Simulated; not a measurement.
# Cu2Ge, a composed functional: a self-consistent calculation at fixed positions

Program: an electronic-structure code (development build), plane waves with its own PAW datasets. The cell is a known structure type with other elements put in, then strained and with its atoms displaced. It was generated, and needn't be a real material.

## Input

Lengths are in Å, energies in eV and positions fractional. Keys for the starting density, mixing and convergence are left out.

```yaml
crystal:
  lattice:
    - [0.047377, 2.994362, 2.916625]
    - [3.019172, -0.001306, 2.965308]
    - [2.886998, 2.910871, 0.130868]
  atoms:
    - { symbol: Cu, position: [0.528019, 0.538851, 0.458554] }
    - { symbol: Ge, position: [0.244666, 0.26812, 0.239704] }
    - { symbol: Cu, position: [0.010833, 0.976207, 0.020169] }
kpoints:
  mp_grid: { grid: [5, 5, 6], shift: [0.5, 0.0, 0.0] }
magnetization:
  spin_polarized: false
scf:
  occupations: { method: gaussian, width: 0.1685 }
  lower_state_search: "off"
hamiltonian:
  pseudopotentials: { kind: paw }
  xc: { exchange: rpbe, correlation: lda }
basis:
  ecutwfc: 420
```

## Result

- Free energy: -17660.4640 eV per cell, -5886.8213 eV per atom (its zero depends on the PAW datasets)
- Energy extrapolated to zero smearing: -17660.4535 eV per cell
- Valence electrons: 52
- k-points at the start of the run: 76
- Spin: not polarised

Electrons near each atom are the smooth valence density's integral over a sphere (radii in Å: Cu 1.40, Ge 1.40). The spheres may overlap, only waves up to 11 Å⁻¹ are summed, and the values aren't ionic charges.

| Atom | Electrons |
|---|---|
| Cu 1 | 18.56 |
| Ge 2 | 13.18 |
| Cu 3 | 18.56 |

Long-wave Fourier components of the smooth valence density, as its integral over the cell times exp(-iG·r), in electrons:

| h k l | d, Å | Re | Im |
|---|---|---|---|
| 0 1 0 | 3.439 | -0.90 | -4.29 |
| 1 1 1 | 3.439 | 0.34 | 12.2 |
| 1 0 0 | 3.361 | 0.55 | -8.63 |
| 0 0 1 | 3.236 | 1.04 | -15.8 |
| 1 0 1 | 2.951 | 19.1 | -2.54 |
| 0 1 1 | 2.924 | 19.3 | 1.04 |
| 1 1 0 | 2.870 | 17.8 | -3.91 |
| 1 2 1 | 2.116 | 30.3 | -4.41 |
| 1 -1 0 | 2.109 | 30.9 | -0.65 |
| 2 1 1 | 2.089 | 30.4 | -5.09 |
| 1 1 2 | 2.047 | 30.4 | -0.46 |
| 0 1 -1 | 2.028 | 28.4 | -3.73 |
| 1 0 -1 | 1.987 | 28.9 | -4.36 |
| 0 2 1 | 1.803 | 1.20 | 10.7 |

This state isn't known to be the ground state.
